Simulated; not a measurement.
# O5PtBiBa2, PBE: a self-consistent calculation at fixed positions

Program: an electronic-structure code (development build), plane waves with its own PAW datasets. The cell is a known structure type with other elements put in, then strained and with its atoms displaced. It was generated, and needn't be a real material.

## Input

Lengths are in Å, energies in eV and positions fractional. Keys for the starting density, mixing and convergence are left out.

```yaml
crystal:
  lattice:
    - [3.96141, 0.016707, 0.002491]
    - [0.016707, 3.92783, 0.002351]
    - [0.006173, 0.005826, 9.772933]
  atoms:
    - { symbol: O, position: [0.497152, 0.516287, 0.982278] }
    - { symbol: Pt, position: [0.010544, 0.969457, 0.501045] }
    - { symbol: O, position: [0.505647, 0.002001, 0.503485] }
    - { symbol: O, position: [0.013693, 0.516836, 0.510486] }
    - { symbol: Bi, position: [0.057747, 0.96178, 0.993491] }
    - { symbol: O, position: [0.016642, 0.992873, 0.314877] }
    - { symbol: O, position: [0.987111, 0.998574, 0.69445] }
    - { symbol: Ba, position: [0.525854, 0.472798, 0.297698] }
    - { symbol: Ba, position: [0.508361, 0.53849, 0.677039] }
kpoints:
  mp_grid: { grid: [5, 5, 2], shift: [0.0, 0.5, 0.0] }
magnetization:
  spin_polarized: false
scf:
  occupations: { method: fermi_dirac }
  lower_state_search: "off"
hamiltonian:
  pseudopotentials: { kind: paw }
  xc: pbe
basis:
  ecutwfc: 420
```

## Result

- Free energy: -39654.0519 eV per cell, -4406.0058 eV per atom (its zero depends on the PAW datasets)
- Energy extrapolated to zero smearing: -39653.9802 eV per cell
- Valence electrons: 83
- k-points at the start of the run: 26
- Spin: not polarised

Electrons near each atom are the smooth valence density's integral over a sphere (radii in Å: O 0.95, Pt 1.40, Bi 1.40, Ba 1.40). The spheres may overlap, only waves up to 11 Å⁻¹ are summed, and the values aren't ionic charges.

| Atom | Electrons |
|---|---|
| O 1 | 5.42 |
| Pt 2 | 18.36 |
| O 3 | 5.79 |
| O 4 | 5.88 |
| Bi 5 | 12.53 |
| O 6 | 5.75 |
| O 7 | 5.69 |
| Ba 8 | 7.42 |
| Ba 9 | 7.53 |

Long-wave Fourier components of the smooth valence density, as its integral over the cell times exp(-iG·r), in electrons:

| h k l | d, Å | Re | Im |
|---|---|---|---|
| 0 0 1 | 9.773 | -19.9 | 1.52 |
| 0 0 2 | 4.886 | 24.6 | -0.06 |
| 1 0 0 | 3.961 | 17.0 | -3.74 |
| 0 1 0 | 3.928 | 17.5 | 6.46 |
| 1 0 1 | 3.673 | -8.92 | -2.22 |
| 1 0 -1 | 3.670 | -8.55 | -3.00 |
| 0 1 1 | 3.646 | -10.1 | -0.40 |
| 0 1 -1 | 3.643 | -6.50 | -0.51 |
| 0 0 3 | 3.258 | 7.85 | 4.94 |
| 1 0 2 | 3.079 | 12.9 | -4.08 |
| 1 0 -2 | 3.075 | 11.6 | -4.73 |
| 0 1 2 | 3.063 | 13.1 | 5.71 |
| 0 1 -2 | 3.060 | 11.6 | 3.53 |
| 1 1 0 | 2.801 | 27.4 | 0.34 |

This state isn't known to be the ground state.
